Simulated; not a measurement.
# O8Li2Ni2P2, r2SCAN: a self-consistent calculation at fixed positions

Program: an electronic-structure code (development build), plane waves with its own PAW datasets. The cell is a known structure type with other elements put in, then strained and with its atoms displaced. It was generated, and needn't be a real material.

## Input

Lengths are in Å, energies in eV and positions fractional. Keys for the starting density, mixing and convergence are left out.

```yaml
crystal:
  lattice:
    - [2.748752, 3.9779, -0.040467]
    - [2.73624, -3.96953, -0.039637]
    - [0.089319, 0.000619, -5.989196]
  atoms:
    - { symbol: O, position: [0.692826, 0.759124, 0.752731] }
    - { symbol: O, position: [0.295459, 0.233469, 0.249427] }
    - { symbol: O, position: [0.754933, 0.69358, 0.245284] }
    - { symbol: O, position: [0.235969, 0.300996, 0.748274] }
    - { symbol: Li, position: [0.672386, 0.322577, 0.752085] }
    - { symbol: Li, position: [0.326316, 0.678586, 0.248556] }
    - { symbol: Ni, position: [0.997113, 0.999881, 0.993487] }
    - { symbol: Ni, position: [9.8e-05, 0.007429, 0.4991] }
    - { symbol: P, position: [0.35367, 0.65329, 0.745564] }
    - { symbol: P, position: [0.647763, 0.344985, 0.251292] }
    - { symbol: O, position: [0.243601, 0.744126, 0.959923] }
    - { symbol: O, position: [0.757872, 0.249613, 0.456078] }
    - { symbol: O, position: [0.746343, 0.241616, 0.043975] }
    - { symbol: O, position: [0.239099, 0.745611, 0.548313] }
kpoints:
  mp_grid: { grid: [4, 4, 3], shift: [0.5, 0.0, 0.0] }
magnetization:
  spin_polarized: false
scf:
  occupations: { method: methfessel_paxton, width: 0.0487 }
  lower_state_search: "off"
hamiltonian:
  pseudopotentials: { kind: paw }
  xc: r2scan
basis:
  ecutwfc: 500
```

## Result

- Free energy: -18173.5019 eV per cell, -1298.1073 eV per atom (its zero depends on the PAW datasets)
- Energy extrapolated to zero smearing: -18173.5018 eV per cell
- Valence electrons: 100
- k-points at the start of the run: 24
- Spin: not polarised

Electrons near each atom are the smooth valence density's integral over a sphere (radii in Å: O 0.95, Li 1.40, Ni 1.38, P 1.39). The spheres may overlap, only waves up to 11 Å⁻¹ are summed, and the values aren't ionic charges.

| Atom | Electrons |
|---|---|
| O 1 | 5.95 |
| O 2 | 5.89 |
| O 3 | 5.90 |
| O 4 | 5.90 |
| Li 5 | 3.71 |
| Li 6 | 3.74 |
| Ni 7 | 17.61 |
| Ni 8 | 17.64 |
| P 9 | 10.28 |
| P 10 | 10.04 |
| O 11 | 5.99 |
| O 12 | 6.03 |
| O 13 | 6.03 |
| O 14 | 6.06 |

Long-wave Fourier components of the smooth valence density, as its integral over the cell times exp(-iG·r), in electrons:

| h k l | d, Å | Re | Im |
|---|---|---|---|
| 0 0 1 | 5.987 | 0.24 | 0.59 |
| 1 0 0 | 4.520 | 23.5 | 0.16 |
| 0 1 0 | 4.507 | 23.1 | -0.74 |
| 1 -1 0 | 3.974 | 24.2 | 1.38 |
| 1 0 1 | 3.650 | 5.26 | 1.04 |
| 0 1 1 | 3.643 | -5.66 | 1.23 |
| 1 0 -1 | 3.566 | -6.16 | -0.04 |
| 0 1 -1 | 3.560 | 5.89 | 0.73 |
| 1 -1 1 | 3.311 | -7.47 | 0.02 |
| 1 -1 -1 | 3.311 | 7.62 | -0.87 |
| 0 0 2 | 2.994 | 17.7 | 0.55 |
| 1 1 0 | 2.742 | 32.3 | -0.40 |
| 1 0 2 | 2.524 | 29.4 | 1.52 |
| 0 1 2 | 2.522 | 29.7 | 0.60 |

This state isn't known to be the ground state.
